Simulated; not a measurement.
# HGeSrGa, PBE: a self-consistent calculation at fixed positions

Program: an electronic-structure code (development build), plane waves with its own PAW datasets. The cell matches entry 4124021 of the Crystallography Open Database, at 1.032 times its volume per atom.

## Input

Lengths are in Å, energies in eV and positions fractional. Keys for the starting density, mixing and convergence are left out.

```yaml
crystal:
  lattice:
    - [2.147526, 3.719622, 0.0]
    - [-2.147526, 3.719622, 0.0]
    - [0.0, 0.0, 5.073682]
  atoms:
    - { symbol: H, position: [0.6667, 0.6666, 0.9067] }
    - { symbol: Ge, position: [0.3333, 0.3334, 0.4352] }
    - { symbol: Sr, position: [0.0, 0.0, 0.0] }
    - { symbol: Ga, position: [0.6667, 0.6666, 0.5567] }
kpoints:
  mp_grid: { grid: [5, 5, 4], shift: [0.0, 0.0, 0.5] }
magnetization:
  spin_polarized: false
scf:
  occupations: { method: cold, width: 0.0501 }
  lower_state_search: "off"
hamiltonian:
  pseudopotentials: { kind: paw }
  xc: pbe
basis:
  ecutwfc: 420
```

## Result

- Free energy: -11639.9714 eV per cell, -2909.9929 eV per atom (its zero depends on the PAW datasets)
- Energy extrapolated to zero smearing: -11639.9714 eV per cell
- Valence electrons: 38
- k-points at the start of the run: 30
- Spin: not polarised

Electrons near each atom are the smooth valence density's integral over a sphere (radii in Å: H 0.66, Ge 1.40, Sr 1.40, Ga 1.40). The spheres may overlap, only waves up to 11 Å⁻¹ are summed, and the values aren't ionic charges.

| Atom | Electrons |
|---|---|
| H 1 | 0.67 |
| Ge 2 | 13.03 |
| Sr 3 | 8.04 |
| Ga 4 | 12.17 |

Long-wave Fourier components of the smooth valence density, as its integral over the cell times exp(-iG·r), in electrons:

| h k l | d, Å | Re | Im |
|---|---|---|---|
| 0 0 1 | 5.074 | -13.7 | -0.41 |
| 0 1 0 | 3.720 | -5.19 | 0.00 |
| 1 1 0 | 3.720 | -5.18 | 0.00 |
| 1 0 0 | 3.720 | -5.18 | 0.00 |
| 0 1 1 | 3.000 | 6.57 | 1.01 |
| 0 1 -1 | 3.000 | 19.4 | 0.70 |
| 1 1 1 | 3.000 | 19.4 | -0.70 |
| 1 1 -1 | 3.000 | 6.55 | -1.01 |
| 1 0 1 | 3.000 | 6.55 | 1.01 |
| 1 0 -1 | 3.000 | 19.4 | 0.70 |
| 0 0 2 | 2.537 | 16.1 | 1.49 |
| 1 2 0 | 2.147 | 18.2 | 0.00 |
| 1 -1 0 | 2.147 | 18.2 | 0.00 |
| 2 1 0 | 2.147 | 18.2 | 0.00 |

This state isn't known to be the ground state.
